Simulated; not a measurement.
# Cr4Si2O8, PBE +U: a self-consistent calculation at fixed positions

Program: an electronic-structure code (development build), plane waves with its own PAW datasets. The cell matches entry 9006640 of the Crystallography Open Database, at 0.995 times its volume per atom.

## Input

Lengths are in Å, energies in eV and positions fractional. Keys for the starting density, mixing and convergence are left out.

```yaml
crystal:
  lattice:
    - [0.0, 5.57296317, 4.78412017]
    - [2.84535531, 0.0, 4.78412017]
    - [2.84535531, 5.57296317, 0.0]
  atoms:
    - { symbol: Cr, position: [0.48166, 0.48166, 0.76834], spin: 3.0 }
    - { symbol: Cr, position: [0.76834, 0.76834, 0.48166], spin: 3.0 }
    - { symbol: Cr, position: [0.51834, 0.51834, 0.23166], spin: -3.0 }
    - { symbol: Cr, position: [0.23166, 0.23166, 0.51834], spin: -3.0 }
    - { symbol: Si, position: [0.125, 0.125, 0.125], spin: 0.0 }
    - { symbol: Si, position: [0.875, 0.875, 0.875], spin: 0.0 }
    - { symbol: O, position: [0.32268, 0.13702, 0.7757], spin: 0.0 }
    - { symbol: O, position: [0.13702, 0.32268, 0.2646], spin: 0.0 }
    - { symbol: O, position: [0.2646, 0.7757, 0.13702], spin: 0.0 }
    - { symbol: O, position: [0.7757, 0.2646, 0.32268], spin: 0.0 }
    - { symbol: O, position: [0.67732, 0.86298, 0.2243], spin: 0.0 }
    - { symbol: O, position: [0.86298, 0.67732, 0.7354], spin: 0.0 }
    - { symbol: O, position: [0.7354, 0.2243, 0.86298], spin: 0.0 }
    - { symbol: O, position: [0.2243, 0.7354, 0.67732], spin: 0.0 }
kpoints:
  mp_grid: { grid: [4, 4, 4], shift: [0.0, 0.0, 0.0] }
magnetization:
  spin_polarized: true
scf:
  occupations: { method: fermi_dirac }
hamiltonian:
  pseudopotentials: { kind: paw }
  xc: pbe
  hubbard:
    projectors: all-electron-ortho-atomic
    sites: [{ species: Cr, l: d, u: 6.03, j: 0.88 }]
basis:
  ecutwfc: 420
```

## Result

- Free energy: -19322.7508 eV per cell, -1380.1965 eV per atom (its zero depends on the PAW datasets)
- Energy extrapolated to zero smearing: -19322.7508 eV per cell
- Valence electrons: 112
- k-points at the start of the run: 36 (the crystal's symmetry wasn't imposed)
- Spin: collinear
- Total spin moment of the cell: about 0.0 μB

Electrons near each atom are the smooth valence density's integral over a sphere (radii in Å: Cr 1.40, Si 1.40, O 0.95). The spheres may overlap, only waves up to 11 Å⁻¹ are summed, and the values aren't ionic charges. The spin moments are the program's own, from other spheres that don't overlap.

| Atom | Electrons | Spin moment, μB |
|---|---|---|
| Cr 1 | 13.39 | -3.02 |
| Cr 2 | 13.39 | 3.02 |
| Cr 3 | 13.39 | -3.02 |
| Cr 4 | 13.39 | 3.02 |
| Si 5 | 7.37 | 0.00 |
| Si 6 | 7.37 | 0.00 |
| O 7 | 5.89 | -0.02 |
| O 8 | 5.89 | -0.02 |
| O 9 | 5.89 | 0.02 |
| O 10 | 5.89 | 0.02 |
| O 11 | 5.89 | -0.02 |
| O 12 | 5.89 | -0.02 |
| O 13 | 5.89 | 0.02 |
| O 14 | 5.89 | 0.02 |

Long-wave Fourier components of the smooth valence density, as its integral over the cell times exp(-iG·r), in electrons:

| h k l | d, Å | Re | Im |
|---|---|---|---|
| 0 0 1 | 4.479 | -14.0 | 0.00 |
| 1 0 0 | 4.479 | -14.0 | 0.00 |
| 0 1 0 | 4.479 | -14.0 | 0.00 |
| 1 1 1 | 4.479 | 14.0 | 0.00 |
| 0 1 -1 | 3.630 | -0.61 | 0.00 |
| 2 1 1 | 3.630 | 0.61 | 0.00 |
| 1 0 2 | 2.958 | 0.16 | 0.00 |
| 1 -1 1 | 2.958 | -0.16 | 0.00 |
| 2 0 1 | 2.958 | 0.16 | 0.00 |
| 2 1 2 | 2.958 | 0.16 | 0.00 |
| 2 0 2 | 2.787 | -26.0 | 0.00 |
| 1 1 -1 | 2.699 | 27.8 | 0.00 |
| 2 1 0 | 2.699 | -27.8 | 0.00 |
| 1 2 0 | 2.699 | -27.8 | 0.00 |

This state isn't known to be the ground state.
